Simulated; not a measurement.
# K2TeCl6, PBEsol with spin-orbit coupling: a self-consistent calculation at fixed positions

Program: an electronic-structure code (development build), plane waves with its own PAW datasets. The cell is a known structure type with other elements put in, at an estimated volume. It was generated, and needn't be a real material.

## Input

Lengths are in Å, energies in eV and positions fractional. Keys for the starting density, mixing and convergence are left out.

```yaml
crystal:
  lattice:
    - [0.0, 5.173294, 5.173294]
    - [5.173294, 0.0, 5.173294]
    - [5.173294, 5.173294, 0.0]
  atoms:
    - { symbol: K, position: [0.25, 0.25, 0.25] }
    - { symbol: K, position: [0.75, 0.75, 0.75] }
    - { symbol: Te, position: [0.0, 0.0, 0.0] }
    - { symbol: Cl, position: [0.7532, 0.2468, 0.2468] }
    - { symbol: Cl, position: [0.2468, 0.7532, 0.2468] }
    - { symbol: Cl, position: [0.2468, 0.7532, 0.7532] }
    - { symbol: Cl, position: [0.7532, 0.2468, 0.7532] }
    - { symbol: Cl, position: [0.2468, 0.2468, 0.7532] }
    - { symbol: Cl, position: [0.7532, 0.7532, 0.2468] }
kpoints:
  mp_grid: { grid: [3, 3, 3], shift: [0.0, 0.0, 0.0] }
magnetization:
  noncollinear: true
  spin_orbit: true
scf:
  occupations: { method: fermi_dirac }
hamiltonian:
  pseudopotentials: { kind: paw_fr }
  xc: pbesol
basis:
  ecutwfc: 420
```

## Result

- Free energy: -16312.2783 eV per cell, -1812.4754 eV per atom (its zero depends on the PAW datasets)
- Energy extrapolated to zero smearing: -16312.2783 eV per cell
- Valence electrons: 76
- k-points at the start of the run: 4
- Spin: spinor wavefunctions, with every site's spin moment under 0.01 μB

Electrons near each atom are the smooth valence density's integral over a sphere (radii in Å: K 1.40, Te 1.40, Cl 1.28). The spheres may overlap, only waves up to 11 Å⁻¹ are summed, and the values aren't ionic charges.

| Atom | Electrons |
|---|---|
| K 1 | 7.77 |
| K 2 | 7.77 |
| Te 3 | 13.86 |
| Cl 4 | 6.16 |
| Cl 5 | 6.16 |
| Cl 6 | 6.16 |
| Cl 7 | 6.16 |
| Cl 8 | 6.16 |
| Cl 9 | 6.16 |

Long-wave Fourier components of the smooth valence density, as its integral over the cell times exp(-iG·r), in electrons:

| h k l | d, Å | Re | Im |
|---|---|---|---|
| 0 0 1 | 5.974 | 14.1 | 0.00 |
| 0 1 0 | 5.974 | 14.1 | 0.00 |
| 1 0 0 | 5.974 | 14.1 | 0.00 |
| 1 1 1 | 5.974 | 14.1 | 0.00 |
| 0 1 1 | 5.173 | 9.92 | 0.00 |
| 1 0 1 | 5.173 | 9.92 | 0.00 |
| 1 1 0 | 5.173 | 9.92 | 0.00 |
| 0 1 -1 | 3.658 | 13.4 | 0.00 |
| 1 0 -1 | 3.658 | 13.4 | 0.00 |
| 1 1 2 | 3.658 | 13.4 | 0.00 |
| 1 2 1 | 3.658 | 13.4 | 0.00 |
| 1 -1 0 | 3.658 | 13.4 | 0.00 |
| 2 1 1 | 3.658 | 13.4 | 0.00 |
| 0 1 2 | 3.120 | 9.34 | 0.00 |

This state isn't known to be the ground state.
